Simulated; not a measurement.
# Pb2Be2O2H2, r2SCAN with spin-orbit coupling: a self-consistent calculation at fixed positions

Program: an electronic-structure code (development build), plane waves with its own PAW datasets. The cell is a known structure type with other elements put in, at an estimated volume. It was generated, and needn't be a real material.

## Input

Lengths are in Å, energies in eV and positions fractional. Keys for the starting density, mixing and convergence are left out.

```yaml
crystal:
  lattice:
    - [0.0, 3.688492, 0.0]
    - [5.00193, -1.844246, 0.0]
    - [-1.953648, 1.844246, -5.921143]
  atoms:
    - { symbol: Pb, position: [0.1719, 0.103, 0.7592] }
    - { symbol: Pb, position: [0.8281, 0.897, 0.2408] }
    - { symbol: Be, position: [0.4332, 0.6754, 0.809] }
    - { symbol: Be, position: [0.5668, 0.3246, 0.191] }
    - { symbol: O, position: [0.198, 0.805, 0.409] }
    - { symbol: O, position: [0.802, 0.195, 0.591] }
    - { symbol: H, position: [0.108, 0.626, 0.41] }
    - { symbol: H, position: [0.892, 0.374, 0.59] }
kpoints:
  mp_grid: { grid: [5, 4, 3], shift: [0.5, 0.0, 0.5] }
magnetization:
  noncollinear: true
  spin_orbit: true
scf:
  occupations: { method: fermi_dirac }
hamiltonian:
  pseudopotentials: { kind: paw_fr }
  xc: r2scan
basis:
  ecutwfc: 500
```

## Result

- Free energy: -25123.2179 eV per cell, -3140.4022 eV per atom (its zero depends on the PAW datasets)
- Energy extrapolated to zero smearing: -25123.1798 eV per cell
- Valence electrons: 46
- k-points at the start of the run: 31
- Spin: spinor wavefunctions, with every site's spin moment under 0.01 μB

Electrons near each atom are the smooth valence density's integral over a sphere (radii in Å: Pb 1.40, Be 1.31, O 0.95, H 0.66). The spheres may overlap, only waves up to 11 Å⁻¹ are summed, and the values aren't ionic charges.

| Atom | Electrons |
|---|---|
| Pb 1 | 12.15 |
| Pb 2 | 12.15 |
| Be 3 | 1.32 |
| Be 4 | 1.32 |
| O 5 | 6.01 |
| O 6 | 6.01 |
| H 7 | 1.27 |
| H 8 | 1.27 |

Long-wave Fourier components of the smooth valence density, as its integral over the cell times exp(-iG·r), in electrons:

| h k l | d, Å | Re | Im |
|---|---|---|---|
| 0 0 1 | 5.921 | -8.29 | 0.00 |
| 0 1 0 | 4.750 | 18.4 | 0.00 |
| 0 1 -1 | 4.447 | -17.9 | 0.00 |
| 1 0 0 | 3.407 | 10.8 | 0.00 |
| 1 -1 1 | 3.407 | 10.8 | 0.00 |
| 0 1 1 | 3.242 | 12.6 | 0.00 |
| 1 -1 0 | 3.206 | 6.29 | 0.00 |
| 1 0 1 | 3.206 | 6.28 | 0.00 |
| 0 1 -2 | 2.964 | -2.74 | 0.00 |
| 0 0 2 | 2.961 | -11.3 | 0.00 |
| 1 0 -1 | 2.752 | -10.4 | 0.00 |
| 1 -1 2 | 2.752 | -10.4 | 0.00 |
| 0 2 -1 | 2.490 | -8.39 | 0.00 |
| 1 1 0 | 2.472 | 6.19 | 0.00 |

This state isn't known to be the ground state.
